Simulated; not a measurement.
# CsCrP2S7, r2SCAN: a self-consistent calculation at fixed positions

Program: an electronic-structure code (development build), plane waves with its own PAW datasets. The cell is a slab in vacuum. It was generated, and needn't be a real material.

## Input

Lengths are in Å, energies in eV and positions fractional. Keys for the starting density, mixing and convergence are left out.

```yaml
crystal:
  lattice:
    - [6.612848, 0.0, 0.0]
    - [-0.671685, 6.542253, 0.0]
    - [0.0, 0.0, 22.27828667]
  atoms:
    - { symbol: Cs, position: [0.987194, 0.192297, 0.61846258] }
    - { symbol: Cr, position: [0.526614, 0.550151, 0.4652104] }
    - { symbol: P, position: [0.985102, 0.721792, 0.48716016] }
    - { symbol: P, position: [0.369788, 0.092901, 0.44299138] }
    - { symbol: S, position: [0.743051, 0.703307, 0.55112334] }
    - { symbol: S, position: [0.370541, 0.339235, 0.38153742] }
    - { symbol: S, position: [0.863782, 0.544467, 0.41103094] }
    - { symbol: S, position: [0.526547, 0.215333, 0.51416931] }
    - { symbol: S, position: [0.24194, 0.6126, 0.53427661] }
    - { symbol: S, position: [0.461052, 0.846562, 0.39750656] }
    - { symbol: S, position: [0.046765, 0.029758, 0.46539572] }
kpoints:
  mp_grid: { grid: [3, 3, 1], shift: [0.5, 0.0, 0.0] }
magnetization:
  spin_polarized: true
scf:
  occupations: { method: fermi_dirac }
hamiltonian:
  pseudopotentials: { kind: paw }
  xc: r2scan
efield:
  axis: 3
  dipole_correction: true
  amplitude: -0.061
basis:
  ecutwfc: 500
```

## Result

- Free energy: -16933.8802 eV per cell, -1539.4437 eV per atom (its zero depends on the PAW datasets)
- Energy extrapolated to zero smearing: -16933.8801 eV per cell
- Valence electrons: 75
- k-points at the start of the run: 5
- Spin: collinear
- Total spin moment of the cell: about 3.0 μB

Electrons near each atom are the smooth valence density's integral over a sphere (radii in Å: Cs 1.40, Cr 1.40, P 1.39, S 1.32). The spheres may overlap, only waves up to 11 Å⁻¹ are summed, and the values aren't ionic charges. The spin moments are the program's own, from other spheres that don't overlap.

| Atom | Electrons | Spin moment, μB |
|---|---|---|
| Cs 1 | 6.66 | 0.00 |
| Cr 2 | 13.07 | 2.83 |
| P 3 | 5.07 | 0.01 |
| P 4 | 5.32 | 0.01 |
| S 5 | 5.36 | -0.01 |
| S 6 | 5.31 | -0.03 |
| S 7 | 5.25 | -0.03 |
| S 8 | 5.49 | -0.02 |
| S 9 | 5.34 | -0.02 |
| S 10 | 5.38 | -0.02 |
| S 11 | 5.47 | 0.01 |

Long-wave Fourier components of the smooth valence density, as its integral over the cell times exp(-iG·r), in electrons:

| h k l | d, Å | Re | Im |
|---|---|---|---|
| 0 0 1 | 22.278 | -66.7 | -7.67 |
| 0 0 2 | 11.139 | 46.0 | 13.1 |
| 0 0 3 | 7.426 | -22.6 | -15.0 |
| 1 0 0 | 6.578 | -9.60 | -1.47 |
| 0 1 0 | 6.542 | -10.9 | 2.85 |
| 1 0 1 | 6.309 | 6.70 | 10.7 |
| 1 0 -1 | 6.309 | 12.5 | -8.78 |
| 0 1 1 | 6.277 | 13.4 | -0.86 |
| 0 1 -1 | 6.277 | 7.66 | -7.71 |
| 1 0 2 | 5.664 | -5.21 | -14.2 |
| 1 0 -2 | 5.664 | -13.5 | 14.6 |
| 0 1 2 | 5.641 | -13.2 | 2.20 |
| 0 1 -2 | 5.641 | -5.43 | 12.3 |
| 0 0 4 | 5.570 | 5.74 | 13.4 |

This state isn't known to be the ground state.
